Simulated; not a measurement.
# Gd3Zn11, PBE: a self-consistent calculation at fixed positions

Program: an electronic-structure code (development build), plane waves with its own PAW datasets. The cell is a crystal's, with a point defect. It was generated, and needn't be a real material.

## Input

Lengths are in Å, energies in eV and positions fractional. Keys for the starting density, mixing and convergence are left out.

```yaml
crystal:
  lattice:
    - [-2.272249, 6.618914, 4.422085]
    - [4.426653, -0.022568, -0.025607]
    - [2.205595, 6.482103, -4.253304]
  atoms:
    - { symbol: Gd, position: [0.985657, 0.004129, 0.991557] }
    - { symbol: Zn, position: [0.494876, 0.513397, 0.493762] }
    - { symbol: Zn, position: [0.291685, 0.991504, 0.294121] }
    - { symbol: Gd, position: [0.687158, 0.985781, 0.694731] }
    - { symbol: Zn, position: [0.394372, 0.295574, 0.835194] }
    - { symbol: Zn, position: [0.180311, 0.303289, 0.57637] }
    - { symbol: Zn, position: [0.582755, 0.70232, 0.164004] }
    - { symbol: Zn, position: [0.844824, 0.767776, 0.387167] }
    - { symbol: Zn, position: [0.699099, 0.325247, 0.992354] }
    - { symbol: Zn, position: [0.016221, 0.355906, 0.299727] }
    - { symbol: Zn, position: [0.299894, 0.681291, 0.023842] }
    - { symbol: Zn, position: [0.951355, 0.583314, 0.709025] }
    - { symbol: Zn, position: [0.677804, 0.155609, 0.297858] }
    - { symbol: Gd, position: [0.318522, 0.839367, 0.679988] }
kpoints:
  mp_grid: { grid: [3, 5, 3], shift: [0.0, 0.0, 0.5] }
magnetization:
  spin_polarized: false
scf:
  occupations: { method: fermi_dirac }
  lower_state_search: "off"
hamiltonian:
  pseudopotentials: { kind: paw }
  xc: pbe
basis:
  ecutwfc: 420
```

## Result

- Free energy: -64485.3214 eV per cell, -4606.0944 eV per atom (its zero depends on the PAW datasets)
- Energy extrapolated to zero smearing: -64484.1079 eV per cell
- Valence electrons: 186
- k-points at the start of the run: 23
- Spin: not polarised

Electrons near each atom are the smooth valence density's integral over a sphere (radii in Å: Gd 1.40, Zn 1.40). The spheres may overlap, only waves up to 11 Å⁻¹ are summed, and the values aren't ionic charges.

| Atom | Electrons |
|---|---|
| Gd 1 | 15.87 |
| Zn 2 | 11.69 |
| Zn 3 | 10.98 |
| Gd 4 | 15.92 |
| Zn 5 | 11.56 |
| Zn 6 | 11.44 |
| Zn 7 | 11.39 |
| Zn 8 | 11.42 |
| Zn 9 | 11.51 |
| Zn 10 | 11.32 |
| Zn 11 | 11.42 |
| Zn 12 | 11.36 |
| Zn 13 | 11.47 |
| Gd 14 | 16.28 |

Long-wave Fourier components of the smooth valence density, as its integral over the cell times exp(-iG·r), in electrons:

| h k l | d, Å | Re | Im |
|---|---|---|---|
| 1 0 0 | 7.304 | -8.55 | 0.52 |
| 0 0 1 | 7.131 | -4.82 | 5.73 |
| 1 0 1 | 6.549 | 15.9 | -0.36 |
| 1 0 -1 | 4.324 | -10.5 | 6.58 |
| 1 -1 0 | 4.206 | -2.18 | 9.62 |
| 0 1 1 | 4.181 | 3.70 | -1.01 |
| 1 -1 -1 | 3.959 | -4.76 | 1.15 |
| 2 0 1 | 3.939 | -9.83 | -4.48 |
| 0 1 0 | 3.922 | 7.43 | 2.85 |
| 1 0 2 | 3.857 | -3.71 | 3.88 |
| 2 0 0 | 3.652 | -9.85 | 6.60 |
| 0 0 2 | 3.566 | -10.8 | -4.37 |
| 2 -1 0 | 3.419 | -1.01 | -0.10 |
| 1 1 1 | 3.369 | 13.0 | -6.67 |

This state isn't known to be the ground state.
